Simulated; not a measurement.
# Nb2I, a composed functional: a self-consistent calculation at fixed positions

Program: an electronic-structure code (development build), plane waves with its own PAW datasets. The cell is a known structure type with other elements put in, at an estimated volume. It was generated, and needn't be a real material.

## Input

Lengths are in Å, energies in eV and positions fractional. Keys for the starting density, mixing and convergence are left out.

```yaml
crystal:
  lattice:
    - [3.8385693, 0.0, 0.0]
    - [-1.91928515, 3.32430044, 0.0]
    - [0.0, 0.0, 6.11323632]
  atoms:
    - { symbol: Nb, position: [0.3333, 0.6667, 0.25201] }
    - { symbol: Nb, position: [0.6667, 0.3333, 0.74799] }
    - { symbol: I, position: [0.0, 0.0, 0.0] }
kpoints:
  mp_grid: { grid: [3, 3, 2], shift: [0, 0, 0] }
magnetization:
  spin_polarized: false
scf:
  occupations: { method: fermi_dirac }
hamiltonian:
  pseudopotentials: { kind: paw }
  xc:
    exchange: hjs_pbesol
    correlation: pbesol
    exx: { coeff: 0.222, omega: 0.278 }
basis:
  ecutwfc: 420
```

## Result

The hybrid ran on the mesh above. Its free energy and density were then corrected to a 5×5×3 mesh, by adding the change that a PBEsol run showed between the two meshes.

- Free energy: -16472.6982 eV per cell, -5490.8994 eV per atom (its zero depends on the PAW datasets)
- Valence electrons: 43
- k-points at the start of the run: 8
- Spin: not polarised

Electrons near each atom are the smooth valence density's integral over a sphere (radii in Å: Nb 1.40, I 1.40). The spheres may overlap, only waves up to 11 Å⁻¹ are summed, and the values aren't ionic charges.

| Atom | Electrons |
|---|---|
| Nb 1 | 11.15 |
| Nb 2 | 11.15 |
| I 3 | 15.48 |

Long-wave Fourier components of the smooth valence density, as its integral over the cell times exp(-iG·r), in electrons:

| h k l | d, Å | Re | Im |
|---|---|---|---|
| 0 0 1 | 6.113 | 14.3 | 0.00 |
| 0 1 0 | 3.324 | 3.41 | 0.00 |
| 1 0 0 | 3.324 | 3.41 | 0.00 |
| 1 -1 0 | 3.324 | 3.40 | 0.00 |
| 0 0 2 | 3.057 | -3.40 | 0.00 |
| 0 1 1 | 2.920 | 21.0 | 0.00 |
| 0 1 -1 | 2.920 | -1.42 | 0.00 |
| 1 0 1 | 2.920 | -1.42 | 0.00 |
| 1 0 -1 | 2.920 | 21.0 | 0.00 |
| 1 -1 1 | 2.920 | 21.0 | 0.00 |
| 1 -1 -1 | 2.920 | -1.41 | 0.00 |
| 0 1 2 | 2.250 | 12.1 | 0.00 |
| 0 1 -2 | 2.250 | 12.1 | 0.00 |
| 1 0 2 | 2.250 | 12.1 | 0.00 |

This state isn't known to be the ground state.
